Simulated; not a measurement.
# CeRu, a composed functional: a self-consistent calculation at fixed positions

Program: an electronic-structure code (development build), plane waves with its own PAW datasets. The cell is a known structure type with other elements put in, then strained and with its atoms displaced. It was generated, and needn't be a real material.

## Input

Lengths are in Å, energies in eV and positions fractional. Keys for the starting density, mixing and convergence are left out.

```yaml
crystal:
  lattice:
    - [3.554478, -0.016851, -0.143569]
    - [-0.016851, 3.644171, 0.053346]
    - [-0.143569, 0.053346, 3.453856]
  atoms:
    - { symbol: Ce, position: [0.495524, 0.530354, 0.467943] }
    - { symbol: Ru, position: [0.964728, 0.000916, 0.97612] }
kpoints:
  mp_grid: { grid: [5, 5, 5], shift: [0.5, 0.5, 0.0] }
magnetization:
  spin_polarized: false
scf:
  occupations: { method: fermi_dirac }
  lower_state_search: "off"
hamiltonian:
  pseudopotentials: { kind: paw }
  xc: { exchange: { slater: 0.44, pbe: 0.56 }, correlation: lyp }
basis:
  ecutwfc: 420
```

## Result

- Free energy: -12264.1135 eV per cell, -6132.0567 eV per atom (its zero depends on the PAW datasets)
- Energy extrapolated to zero smearing: -12264.0494 eV per cell
- Valence electrons: 28
- k-points at the start of the run: 63
- Spin: not polarised

Electrons near each atom are the smooth valence density's integral over a sphere (radii in Å: Ce 1.40, Ru 1.40). The spheres may overlap, only waves up to 11 Å⁻¹ are summed, and the values aren't ionic charges.

| Atom | Electrons |
|---|---|
| Ce 1 | 9.46 |
| Ru 2 | 15.05 |

Long-wave Fourier components of the smooth valence density, as its integral over the cell times exp(-iG·r), in electrons:

| h k l | d, Å | Re | Im |
|---|---|---|---|
| 0 1 0 | 3.643 | 5.36 | 1.12 |
| 1 0 0 | 3.545 | 4.97 | 2.31 |
| 0 0 1 | 3.444 | 5.19 | 0.49 |
| 1 0 -1 | 2.578 | 11.6 | 0.02 |
| 1 -1 0 | 2.550 | 11.1 | 2.55 |
| 0 1 1 | 2.540 | 11.3 | 1.21 |
| 1 1 0 | 2.531 | 11.1 | 1.22 |
| 0 1 -1 | 2.467 | 10.5 | -2.36 |
| 1 0 1 | 2.375 | 9.58 | 3.32 |
| 1 -1 -1 | 2.132 | 4.35 | 0.45 |
| 1 1 -1 | 2.077 | 4.40 | 1.04 |
| 1 1 1 | 2.004 | 3.81 | 1.99 |
| 1 -1 1 | 1.976 | 3.88 | 1.47 |
| 0 2 0 | 1.821 | 5.57 | -0.38 |

This state isn't known to be the ground state.
